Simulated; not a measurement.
# Se8Hg2In2Ag4, PBE: a self-consistent calculation at fixed positions

Program: an electronic-structure code (development build), plane waves with its own PAW datasets. The cell is a known structure type with other elements put in, then strained and with its atoms displaced. It was generated, and needn't be a real material.

## Input

Lengths are in Å, energies in eV and positions fractional. Keys for the starting density, mixing and convergence are left out.

```yaml
crystal:
  lattice:
    - [8.348729, 0.043368, 0.060913]
    - [0.037622, 7.20177, 0.026838]
    - [0.050324, 0.025559, 6.75735]
  atoms:
    - { symbol: Se, position: [0.998338, 0.617288, 0.139683] }
    - { symbol: Se, position: [0.514572, 0.351073, 0.607185] }
    - { symbol: Hg, position: [0.00701, 0.632349, 0.522356] }
    - { symbol: Hg, position: [0.51089, 0.366276, 0.059476] }
    - { symbol: Se, position: [0.254904, 0.213002, 0.110331] }
    - { symbol: Se, position: [0.230843, 0.840293, 0.59136] }
    - { symbol: Se, position: [0.740593, 0.169764, 0.137321] }
    - { symbol: Se, position: [0.763559, 0.800172, 0.62129] }
    - { symbol: In, position: [0.995808, 0.30709, 0.007669] }
    - { symbol: In, position: [0.481739, 0.621958, 0.561143] }
    - { symbol: Ag, position: [0.250542, 0.167539, 0.500571] }
    - { symbol: Ag, position: [0.243989, 0.8369, 0.993778] }
    - { symbol: Ag, position: [0.744302, 0.17368, 0.495895] }
    - { symbol: Ag, position: [0.781346, 0.854839, 0.995608] }
    - { symbol: Se, position: [0.010226, 0.316483, 0.660739] }
    - { symbol: Se, position: [0.533837, 0.664034, 0.170986] }
kpoints:
  mp_grid: { grid: [2, 3, 3], shift: [0.5, 0.0, 0.5] }
magnetization:
  spin_polarized: false
scf:
  occupations: { method: fermi_dirac }
  lower_state_search: "off"
hamiltonian:
  pseudopotentials: { kind: paw }
  xc: pbe
basis:
  ecutwfc: 420
```

## Result

- Free energy: -112934.3003 eV per cell, -7058.3938 eV per atom (its zero depends on the PAW datasets)
- Energy extrapolated to zero smearing: -112934.1771 eV per cell
- Valence electrons: 270
- k-points at the start of the run: 9
- Spin: not polarised

Electrons near each atom are the smooth valence density's integral over a sphere (radii in Å: Se 1.40, Hg 1.40, In 1.40, Ag 1.40). The spheres may overlap, only waves up to 11 Å⁻¹ are summed, and the values aren't ionic charges.

| Atom | Electrons |
|---|---|
| Se 1 | 15.12 |
| Se 2 | 15.73 |
| Hg 3 | 18.85 |
| Hg 4 | 18.89 |
| Se 5 | 15.23 |
| Se 6 | 15.16 |
| Se 7 | 15.30 |
| Se 8 | 15.09 |
| In 9 | 11.88 |
| In 10 | 12.05 |
| Ag 11 | 18.16 |
| Ag 12 | 17.88 |
| Ag 13 | 18.15 |
| Ag 14 | 18.09 |
| Se 15 | 15.31 |
| Se 16 | 15.17 |

Long-wave Fourier components of the smooth valence density, as its integral over the cell times exp(-iG·r), in electrons:

| h k l | d, Å | Re | Im |
|---|---|---|---|
| 1 0 0 | 8.348 | 5.68 | 2.85 |
| 0 1 0 | 7.201 | -10.4 | -8.39 |
| 0 0 1 | 6.757 | -5.27 | -4.60 |
| 1 1 0 | 5.481 | 4.51 | 11.1 |
| 1 -1 0 | 5.425 | 7.05 | -11.8 |
| 1 0 1 | 5.290 | -1.06 | 14.9 |
| 1 0 -1 | 5.215 | -8.82 | -7.47 |
| 0 1 1 | 4.946 | -4.65 | 9.25 |
| 0 1 -1 | 4.909 | 12.2 | 0.39 |
| 1 1 1 | 4.289 | 8.59 | -0.18 |
| 1 -1 1 | 4.239 | 6.30 | 9.66 |
| 1 1 -1 | 4.225 | -5.05 | 1.10 |
| 1 -1 -1 | 4.222 | 10.7 | 6.04 |
| 2 0 0 | 4.174 | -11.2 | -7.78 |

This state isn't known to be the ground state.
